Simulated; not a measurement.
# Fe2O4, PBE +U with spin-orbit coupling: a self-consistent calculation at fixed positions

Program: an electronic-structure code (development build), plane waves with its own PAW datasets. The cell is a known structure type with other elements put in, at an estimated volume. It was generated, and needn't be a real material.

## Input

Lengths are in Å, energies in eV and positions fractional. Keys for the starting density, mixing and convergence are left out.

```yaml
crystal:
  lattice:
    - [4.55242196, 0.0, 0.0]
    - [0.0, 4.55242196, 0.0]
    - [0.0, 0.0, 2.99254221]
  atoms:
    - { symbol: Fe, position: [0.0, 0.0, 0.0] }
    - { symbol: Fe, position: [0.5, 0.5, 0.5] }
    - { symbol: O, position: [0.304, 0.304, 0.0] }
    - { symbol: O, position: [0.696, 0.696, 0.0] }
    - { symbol: O, position: [0.804, 0.196, 0.5] }
    - { symbol: O, position: [0.196, 0.804, 0.5] }
kpoints:
  mp_grid: { grid: [4, 4, 6], shift: [0.0, 0.0, 0.0] }
magnetization:
  noncollinear: true
  spin_orbit: true
scf:
  occupations: { method: fermi_dirac }
hamiltonian:
  pseudopotentials: { kind: paw_fr }
  xc: pbe
  hubbard:
    projectors: all-electron-ortho-atomic
    sites: [{ species: Fe, l: d, u_eff: 5.89 }]
basis:
  ecutwfc: 420
```

## Result

- Free energy: -11217.5324 eV per cell, -1869.5887 eV per atom (its zero depends on the PAW datasets)
- Energy extrapolated to zero smearing: -11217.5180 eV per cell
- Valence electrons: 56
- k-points at the start of the run: 24
- Spin: spinor wavefunctions, with every site's spin moment under 0.01 μB

Electrons near each atom are the smooth valence density's integral over a sphere (radii in Å: Fe 1.40, O 0.95). The spheres may overlap, only waves up to 11 Å⁻¹ are summed, and the values aren't ionic charges.

| Atom | Electrons |
|---|---|
| Fe 1 | 16.35 |
| Fe 2 | 16.35 |
| O 3 | 5.59 |
| O 4 | 5.59 |
| O 5 | 5.59 |
| O 6 | 5.59 |

Eigenvalues of the Hubbard occupation matrices (spin and orbital together):

- Fe 1 3d: 0.34 0.34 0.36 0.36 0.41 0.41 0.98 0.98 0.99 0.99
- Fe 2 3d: 0.34 0.34 0.36 0.36 0.41 0.41 0.98 0.98 0.99 0.99

Long-wave Fourier components of the smooth valence density, as its integral over the cell times exp(-iG·r), in electrons:

| h k l | d, Å | Re | Im |
|---|---|---|---|
| 1 1 0 | 3.219 | 25.2 | 0.00 |
| 1 -1 0 | 3.219 | 25.2 | 0.00 |
| 0 1 1 | 2.501 | 14.9 | 0.00 |
| 0 1 -1 | 2.501 | 14.9 | 0.00 |
| 1 0 1 | 2.501 | 14.9 | 0.00 |
| 1 0 -1 | 2.501 | 14.9 | 0.00 |
| 0 2 0 | 2.276 | 7.90 | 0.00 |
| 2 0 0 | 2.276 | 7.90 | 0.00 |
| 1 1 1 | 2.192 | -11.8 | 0.00 |
| 1 1 -1 | 2.192 | -11.8 | 0.00 |
| 1 -1 1 | 2.192 | 11.8 | 0.00 |
| 1 -1 -1 | 2.192 | 11.8 | 0.00 |
| 1 2 0 | 2.036 | 7.30 | 0.00 |
| 1 -2 0 | 2.036 | -7.30 | 0.00 |

A later search on this cell and these settings reached a state 617 meV per atom lower, so the state above isn't the ground state.
